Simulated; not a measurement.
# Pt4La4Ge4, a composed functional: a self-consistent calculation at fixed positions

Program: an electronic-structure code (development build), plane waves with its own PAW datasets. The cell is a known structure type with other elements put in, then strained and with its atoms displaced. It was generated, and needn't be a real material.

## Input

Lengths are in Å, energies in eV and positions fractional. Keys for the starting density, mixing and convergence are left out.

```yaml
crystal:
  lattice:
    - [7.333351, -0.004969, 0.000322]
    - [-0.003063, 4.519384, -0.006706]
    - [0.000343, -0.011583, 7.812085]
  atoms:
    - { symbol: Pt, position: [0.697787, 0.242595, 0.569359] }
    - { symbol: Pt, position: [0.817742, 0.733493, 0.096098] }
    - { symbol: Pt, position: [0.18433, 0.317988, 0.894114] }
    - { symbol: Pt, position: [0.282626, 0.707592, 0.416059] }
    - { symbol: La, position: [0.518545, 0.232047, 0.19709] }
    - { symbol: La, position: [0.997501, 0.734164, 0.684829] }
    - { symbol: La, position: [0.0147, 0.22423, 0.319035] }
    - { symbol: La, position: [0.494829, 0.702286, 0.802218] }
    - { symbol: Ge, position: [0.812198, 0.310146, 0.940429] }
    - { symbol: Ge, position: [0.722165, 0.739562, 0.415629] }
    - { symbol: Ge, position: [0.3048, 0.269985, 0.586197] }
    - { symbol: Ge, position: [0.195726, 0.73678, 0.080456] }
kpoints:
  mp_grid: { grid: [3, 4, 3], shift: [0.5, 0.5, 0.0] }
magnetization:
  spin_polarized: false
scf:
  occupations: { method: fermi_dirac }
  lower_state_search: "off"
hamiltonian:
  pseudopotentials: { kind: paw }
  xc: { exchange: { rpw86: 0.49, pbe: 0.51 }, correlation: pbesol }
basis:
  ecutwfc: 420
```

## Result

- Free energy: -92737.9456 eV per cell, -7728.1621 eV per atom (its zero depends on the PAW datasets)
- Energy extrapolated to zero smearing: -92737.8173 eV per cell
- Valence electrons: 172
- k-points at the start of the run: 18
- Spin: not polarised

Electrons near each atom are the smooth valence density's integral over a sphere (radii in Å: Pt 1.40, La 1.40, Ge 1.40). The spheres may overlap, only waves up to 11 Å⁻¹ are summed, and the values aren't ionic charges.

| Atom | Electrons |
|---|---|
| Pt 1 | 17.05 |
| Pt 2 | 17.15 |
| Pt 3 | 17.13 |
| Pt 4 | 17.09 |
| La 5 | 8.24 |
| La 6 | 8.35 |
| La 7 | 8.34 |
| La 8 | 8.29 |
| Ge 9 | 13.24 |
| Ge 10 | 13.16 |
| Ge 11 | 13.21 |
| Ge 12 | 13.10 |

Long-wave Fourier components of the smooth valence density, as its integral over the cell times exp(-iG·r), in electrons:

| h k l | d, Å | Re | Im |
|---|---|---|---|
| 0 0 1 | 7.812 | -3.17 | -1.84 |
| 1 0 0 | 7.333 | 7.45 | -0.21 |
| 1 0 1 | 5.347 | 24.7 | -0.97 |
| 1 0 -1 | 5.346 | 13.6 | 2.25 |
| 0 1 0 | 4.519 | -18.9 | 1.37 |
| 0 1 -1 | 3.917 | -32.4 | 7.98 |
| 0 1 1 | 3.907 | 19.9 | -3.38 |
| 0 0 2 | 3.906 | 30.6 | 0.09 |
| 1 -1 0 | 3.850 | -3.02 | 1.42 |
| 1 1 0 | 3.845 | -1.14 | 9.55 |
| 2 0 0 | 3.667 | -52.0 | -0.27 |
| 1 -1 1 | 3.457 | -6.04 | 0.47 |
| 1 1 -1 | 3.453 | -9.00 | -2.95 |
| 1 -1 -1 | 3.450 | 3.32 | -2.37 |

This state isn't known to be the ground state.
